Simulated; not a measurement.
# C4H8, PBE: a self-consistent calculation at fixed positions

Program: an electronic-structure code (development build), plane waves with its own PAW datasets. The cell is a known structure type with other elements put in, then strained and with its atoms displaced. It was generated, and needn't be a real material.

## Input

Lengths are in Å, energies in eV and positions fractional. Keys for the starting density, mixing and convergence are left out.

```yaml
crystal:
  lattice:
    - [3.672374, 0.080418, -0.000243]
    - [0.102327, 4.87966, 0.059419]
    - [-0.000267, 0.051382, 4.22469]
  atoms:
    - { symbol: C, position: [0.017305, 0.366663, 0.250114] }
    - { symbol: C, position: [0.557702, 0.190352, 0.714791] }
    - { symbol: C, position: [0.990384, 0.66864, 0.789099] }
    - { symbol: C, position: [0.52109, 0.886055, 0.243156] }
    - { symbol: H, position: [0.250982, 0.160261, 0.048276] }
    - { symbol: H, position: [0.317366, 0.36876, 0.611315] }
    - { symbol: H, position: [0.718644, 0.391833, 0.949532] }
    - { symbol: H, position: [0.792692, 0.112051, 0.404348] }
    - { symbol: H, position: [0.776719, 0.906715, 0.879994] }
    - { symbol: H, position: [0.705508, 0.633633, 0.410959] }
    - { symbol: H, position: [0.220251, 0.634548, 0.099951] }
    - { symbol: H, position: [0.264187, 0.878404, 0.55799] }
kpoints:
  mp_grid: { grid: [5, 4, 4], shift: [0.0, 0.5, 0.0] }
magnetization:
  spin_polarized: false
scf:
  occupations: { method: fermi_dirac }
  lower_state_search: "off"
hamiltonian:
  pseudopotentials: { kind: paw }
  xc: pbe
basis:
  ecutwfc: 420
```

## Result

- Free energy: -1110.1933 eV per cell, -92.5161 eV per atom (its zero depends on the PAW datasets)
- Energy extrapolated to zero smearing: -1110.1267 eV per cell
- Valence electrons: 24
- k-points at the start of the run: 40
- Spin: not polarised

Electrons near each atom are the smooth valence density's integral over a sphere (radii in Å: C 1.06, H 0.66). The spheres may overlap, only waves up to 11 Å⁻¹ are summed, and the values aren't ionic charges.

| Atom | Electrons |
|---|---|
| C 1 | 3.26 |
| C 2 | 3.43 |
| C 3 | 3.28 |
| C 4 | 3.27 |
| H 5 | 0.55 |
| H 6 | 0.67 |
| H 7 | 0.56 |
| H 8 | 0.56 |
| H 9 | 0.60 |
| H 10 | 0.55 |
| H 11 | 0.56 |
| H 12 | 0.53 |

Long-wave Fourier components of the smooth valence density, as the integral over the cell of the density times exp(-iG·r), in electrons:

| h k l | d, Å | Re | Im |
|---|---|---|---|
| 0 1 0 | 4.875 | -0.06 | -0.55 |
| 0 0 1 | 4.224 | 0.23 | -0.12 |
| 1 0 0 | 3.670 | -0.09 | 1.17 |
| 0 1 1 | 3.232 | -0.46 | 0.38 |
| 0 1 -1 | 3.155 | -0.70 | 0.95 |
| 1 1 0 | 2.994 | -4.33 | 1.67 |
| 1 -1 0 | 2.873 | -4.43 | -0.20 |
| 1 0 -1 | 2.772 | 1.79 | -0.02 |
| 1 0 1 | 2.769 | 0.39 | -0.23 |
| 1 1 1 | 2.459 | -5.79 | 1.73 |
| 0 2 0 | 2.438 | -2.10 | 0.78 |
| 1 1 -1 | 2.426 | 4.79 | -1.39 |
| 1 -1 -1 | 2.393 | -5.14 | -0.76 |
| 1 -1 1 | 2.359 | 4.80 | 0.34 |

This state isn't known to be the ground state.
